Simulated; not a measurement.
# Ge2Au2Co2, r2SCAN: a self-consistent calculation at fixed positions

Program: an electronic-structure code (development build), plane waves with its own PAW datasets. The cell is a known structure type with other elements put in, at an estimated volume. It was generated, and needn't be a real material.

## Input

Lengths are in Å, energies in eV and positions fractional. Keys for the starting density, mixing and convergence are left out.

```yaml
crystal:
  lattice:
    - [1.980343, 3.430051, 0.0]
    - [-1.980343, 3.430051, 0.0]
    - [0.0, 0.0, 7.047059]
  atoms:
    - { symbol: Ge, position: [0.3333, 0.3334, 0.2289] }
    - { symbol: Ge, position: [0.6666, 0.6667, 0.7289] }
    - { symbol: Au, position: [0.3333, 0.3334, 0.77] }
    - { symbol: Au, position: [0.6666, 0.6667, 0.27] }
    - { symbol: Co, position: [0.0, 0.0, 0.0042] }
    - { symbol: Co, position: [0.0, 0.0, 0.5042] }
kpoints:
  mp_grid: { grid: [5, 5, 3], shift: [0.0, 0.0, 0.0] }
magnetization:
  spin_polarized: false
scf:
  occupations: { method: fermi_dirac, width: 0.0216 }
  lower_state_search: "off"
hamiltonian:
  pseudopotentials: { kind: paw }
  xc: r2scan
basis:
  ecutwfc: 500
```

## Result

- Free energy: -45191.3831 eV per cell, -7531.8972 eV per atom (its zero depends on the PAW datasets)
- Energy extrapolated to zero smearing: -45191.3784 eV per cell
- Valence electrons: 100
- k-points at the start of the run: 24
- Spin: not polarised

Electrons near each atom are the smooth valence density's integral over a sphere (radii in Å: Ge 1.40, Au 1.40, Co 1.39). The spheres may overlap, only waves up to 11 Å⁻¹ are summed, and the values aren't ionic charges.

| Atom | Electrons |
|---|---|
| Ge 1 | 13.48 |
| Ge 2 | 13.48 |
| Au 3 | 18.25 |
| Au 4 | 18.25 |
| Co 5 | 16.22 |
| Co 6 | 16.22 |

Long-wave Fourier components of the smooth valence density, as its integral over the cell times exp(-iG·r), in electrons:

| h k l | d, Å | Re | Im |
|---|---|---|---|
| 0 0 2 | 3.523 | -18.7 | -0.37 |
| 0 1 0 | 3.430 | 3.46 | 0.01 |
| 1 0 0 | 3.430 | 3.46 | -0.01 |
| 1 1 0 | 3.430 | 3.47 | 0.00 |
| 0 1 1 | 3.084 | 3.77 | -4.84 |
| 0 1 -1 | 3.084 | -3.77 | -4.84 |
| 1 0 1 | 3.084 | 3.77 | -4.84 |
| 1 0 -1 | 3.084 | -3.77 | -4.84 |
| 1 1 1 | 3.084 | -3.77 | 4.84 |
| 1 1 -1 | 3.084 | 3.77 | 4.84 |
| 0 1 2 | 2.458 | 39.8 | -1.29 |
| 0 1 -2 | 2.458 | 39.8 | 1.28 |
| 1 0 2 | 2.458 | 39.8 | -1.28 |
| 1 0 -2 | 2.458 | 39.8 | 1.29 |

This state isn't known to be the ground state.
